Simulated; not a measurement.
# Zn2Pr2, PBE: a self-consistent calculation at fixed positions

Program: an electronic-structure code (development build), plane waves with its own PAW datasets. The cell is strained, with displaced atoms. It was generated, and needn't be a real material.

## Input

Lengths are in Å, energies in eV and positions fractional. Keys for the starting density, mixing and convergence are left out.

```yaml
crystal:
  lattice:
    - [7.595027, -0.032055, 0.035869]
    - [-0.016028, 3.675363, 0.005162]
    - [0.017934, 0.005162, 3.827057]
  atoms:
    - { symbol: Zn, position: [0.996549, 0.01505, 0.994687], spin: 0.0 }
    - { symbol: Zn, position: [0.500354, 0.001115, 0.971641], spin: 0.0 }
    - { symbol: Pr, position: [0.238265, 0.492899, 0.465295], spin: 2.0 }
    - { symbol: Pr, position: [0.763966, 0.482696, 0.519123], spin: 2.0 }
kpoints:
  mp_grid: { grid: [3, 5, 5], shift: [0.5, 0.5, 0.5] }
magnetization:
  spin_polarized: true
scf:
  occupations: { method: cold, width: 0.0668 }
hamiltonian:
  pseudopotentials: { kind: paw }
  xc: pbe
basis:
  ecutwfc: 420
```

## Result

- Free energy: -20508.0242 eV per cell, -5127.0060 eV per atom (its zero depends on the PAW datasets)
- Energy extrapolated to zero smearing: -20508.0290 eV per cell
- Valence electrons: 50
- k-points at the start of the run: 38
- Spin: collinear
- Total spin moment of the cell: about 5.3 μB

Electrons near each atom are the smooth valence density's integral over a sphere (radii in Å: Zn 1.40, Pr 1.40). The spheres may overlap, only waves up to 11 Å⁻¹ are summed, and the values aren't ionic charges. The spin moments are the program's own, from other spheres that don't overlap.

| Atom | Electrons | Spin moment, μB |
|---|---|---|
| Zn 1 | 11.22 | 0.04 |
| Zn 2 | 11.11 | 0.03 |
| Pr 3 | 10.44 | 2.33 |
| Pr 4 | 10.45 | 2.32 |

Long-wave Fourier components of the smooth valence density, as its integral over the cell times exp(-iG·r), in electrons:

| h k l | d, Å | Re | Im |
|---|---|---|---|
| 1 0 0 | 7.595 | 1.81 | 0.26 |
| 0 0 1 | 3.827 | 4.19 | 1.29 |
| 2 0 0 | 3.797 | 4.34 | 0.58 |
| 0 1 0 | 3.675 | 4.38 | -2.06 |
| 1 0 1 | 3.431 | -3.16 | -1.23 |
| 1 0 -1 | 3.405 | 1.31 | 1.45 |
| 1 -1 0 | 3.319 | -1.50 | 1.12 |
| 1 1 0 | 3.297 | -0.65 | -0.61 |
| 2 0 1 | 2.708 | 24.8 | 2.30 |
| 2 0 -1 | 2.683 | 25.1 | -1.95 |
| 0 1 1 | 2.655 | 24.6 | 2.00 |
| 2 -1 0 | 2.652 | 24.7 | 0.27 |
| 0 1 -1 | 2.647 | 24.5 | -2.20 |
| 2 1 0 | 2.630 | 24.6 | 0.08 |

This state isn't known to be the ground state. An open f shell has many self-consistent states, and a run often ends in a higher one.
